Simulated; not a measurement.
# Mn8U4, PBE: a self-consistent calculation at fixed positions

Program: an electronic-structure code (development build), plane waves with its own PAW datasets. The cell matches entry 1539008 of the Crystallography Open Database, at 1.046 times its volume per atom.

## Input

Lengths are in Å, energies in eV and positions fractional. Keys for the starting density, mixing and convergence are left out.

```yaml
crystal:
  lattice:
    - [3.63911534, 3.63911534, 7.27823067]
    - [7.27823067, 3.63911534, 3.63911534]
    - [3.63911534, 7.27823067, 3.63911534]
  atoms:
    - { symbol: Mn, position: [0.3125, 0.3125, 0.3125], spin: 4.5 }
    - { symbol: Mn, position: [0.8125, 0.8125, 0.8125], spin: -4.5 }
    - { symbol: Mn, position: [0.0625, 0.5625, 0.0625], spin: 4.5 }
    - { symbol: Mn, position: [0.5625, 0.0625, 0.5625], spin: -4.5 }
    - { symbol: Mn, position: [0.0625, 0.5625, 0.5625], spin: 4.5 }
    - { symbol: Mn, position: [0.5625, 0.0625, 0.0625], spin: -4.5 }
    - { symbol: Mn, position: [0.0625, 0.0625, 0.5625], spin: 4.5 }
    - { symbol: Mn, position: [0.5625, 0.5625, 0.0625], spin: -4.5 }
    - { symbol: U, position: [0.0, 0.0, 0.0], spin: 2.0 }
    - { symbol: U, position: [0.5, 0.5, 0.5], spin: -2.0 }
    - { symbol: U, position: [0.125, 0.125, 0.125], spin: 2.0 }
    - { symbol: U, position: [0.625, 0.625, 0.625], spin: -2.0 }
kpoints:
  mp_grid: { grid: [4, 4, 4], shift: [0.5, 0.5, 0.5] }
magnetization:
  spin_polarized: true
scf:
  occupations: { method: fermi_dirac }
hamiltonian:
  pseudopotentials: { kind: paw }
  xc: pbe
basis:
  ecutwfc: 420
```

## Result

- Free energy: -87552.8630 eV per cell, -7296.0719 eV per atom (its zero depends on the PAW datasets)
- Energy extrapolated to zero smearing: -87552.5123 eV per cell
- Valence electrons: 176
- k-points at the start of the run: 20
- Spin: collinear
- Total spin moment of the cell: about -8.0 μB

Electrons near each atom are the smooth valence density's integral over a sphere (radii in Å: Mn 1.40, U 1.40). The spheres may overlap, only waves up to 11 Å⁻¹ are summed, and the values aren't ionic charges. The spin moments are the program's own, from other spheres that don't overlap.

| Atom | Electrons | Spin moment, μB |
|---|---|---|
| Mn 1 | 14.78 | -1.95 |
| Mn 2 | 14.78 | -1.95 |
| Mn 3 | 14.78 | -1.97 |
| Mn 4 | 14.78 | -1.97 |
| Mn 5 | 14.78 | -1.97 |
| Mn 6 | 14.78 | -1.97 |
| Mn 7 | 14.78 | -1.97 |
| Mn 8 | 14.78 | -1.97 |
| U 9 | 11.12 | 1.67 |
| U 10 | 11.12 | 1.67 |
| U 11 | 11.12 | 1.67 |
| U 12 | 11.12 | 1.67 |

Long-wave Fourier components of the smooth valence density, as the integral over the cell of the density times exp(-iG·r), in electrons:

| h k l | d, Å | Re | Im |
|---|---|---|---|
| 2 2 2 | 4.202 | -17.9 | -17.9 |
| 0 1 1 | 4.202 | -17.9 | 17.9 |
| 1 0 1 | 4.202 | -17.9 | 17.9 |
| 1 1 0 | 4.202 | -17.9 | 17.9 |
| 3 2 3 | 2.573 | 16.1 | 0.00 |
| 2 3 3 | 2.573 | 16.1 | 0.00 |
| 3 3 2 | 2.573 | 16.1 | 0.00 |
| 0 1 -1 | 2.573 | 16.0 | 0.00 |
| 1 0 -1 | 2.573 | 16.0 | 0.00 |
| 1 -1 0 | 2.573 | 16.0 | 0.00 |
| 3 3 4 | 2.195 | 28.4 | -28.4 |
| 3 4 3 | 2.195 | 28.4 | -28.4 |
| 4 3 3 | 2.195 | 28.4 | -28.4 |
| 2 1 3 | 2.195 | 28.4 | 28.4 |

This state isn't known to be the ground state. An open f shell has many self-consistent states, and a run often ends in a higher one.
